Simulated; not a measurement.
# S2Cu, a composed functional: a self-consistent calculation at fixed positions

Program: an electronic-structure code (development build), plane waves with its own PAW datasets. The cell is a known structure type with other elements put in, at an estimated volume. It was generated, and needn't be a real material.

## Input

Lengths are in Å, energies in eV and positions fractional. Keys for the starting density, mixing and convergence are left out.

```yaml
crystal:
  lattice:
    - [3.30417605, 0.0, 0.0]
    - [1.65208802, -2.87469205, 0.0]
    - [0.0, 0.0, -14.72133895]
  atoms:
    - { symbol: S, position: [0.253, 0.494, 0.60526] }
    - { symbol: S, position: [0.253, 0.494, 0.39474] }
    - { symbol: Cu, position: [0.9202, 0.1596, 0.5], spin: 1.0 }
kpoints:
  mp_grid: { grid: [6, 6, 2], shift: [0, 0, 0] }
magnetization:
  spin_polarized: true
scf:
  occupations: { method: fermi_dirac }
hamiltonian:
  pseudopotentials: { kind: paw }
  xc: { preset: r2scan0, exx: 0.292 }
basis:
  ecutwfc: 500
```

## Result

- Free energy: -8437.6002 eV per cell, -2812.5334 eV per atom (its zero depends on the PAW datasets)
- Energy extrapolated to zero smearing: -8437.5961 eV per cell
- Valence electrons: 31
- k-points at the start of the run: 26
- Spin: collinear
- Total spin moment of the cell: about 2.6 μB

Electrons near each atom are the smooth valence density's integral over a sphere (radii in Å: S 1.32, Cu 1.40). The spheres may overlap, only waves up to 11 Å⁻¹ are summed, and the values aren't ionic charges. The spin moments are the program's own, from other spheres that don't overlap.

| Atom | Electrons | Spin moment, μB |
|---|---|---|
| S 1 | 5.05 | 0.83 |
| S 2 | 5.05 | 0.83 |
| Cu 3 | 18.52 | 0.46 |

Long-wave Fourier components of the smooth valence density, as its integral over the cell times exp(-iG·r), in electrons:

| h k l | d, Å | Re | Im |
|---|---|---|---|
| 0 0 1 | 14.721 | -27.8 | 0.00 |
| 0 0 2 | 7.361 | 20.5 | 0.00 |
| 0 0 3 | 4.907 | -13.5 | 0.00 |
| 0 0 4 | 3.680 | 9.82 | 0.00 |
| 0 0 5 | 2.944 | -9.62 | 0.00 |
| 0 1 0 | 2.875 | 2.95 | -12.2 |
| 1 0 0 | 2.865 | 12.4 | 2.15 |
| 1 1 0 | 2.865 | 12.4 | -2.15 |
| 0 1 1 | 2.821 | -4.01 | 12.1 |
| 0 1 -1 | 2.821 | -4.01 | 12.1 |
| 1 0 1 | 2.812 | -12.3 | -3.21 |
| 1 0 -1 | 2.812 | -12.3 | -3.21 |
| 1 1 1 | 2.812 | -12.3 | 3.21 |
| 1 1 -1 | 2.812 | -12.3 | 3.21 |

This state isn't known to be the ground state.
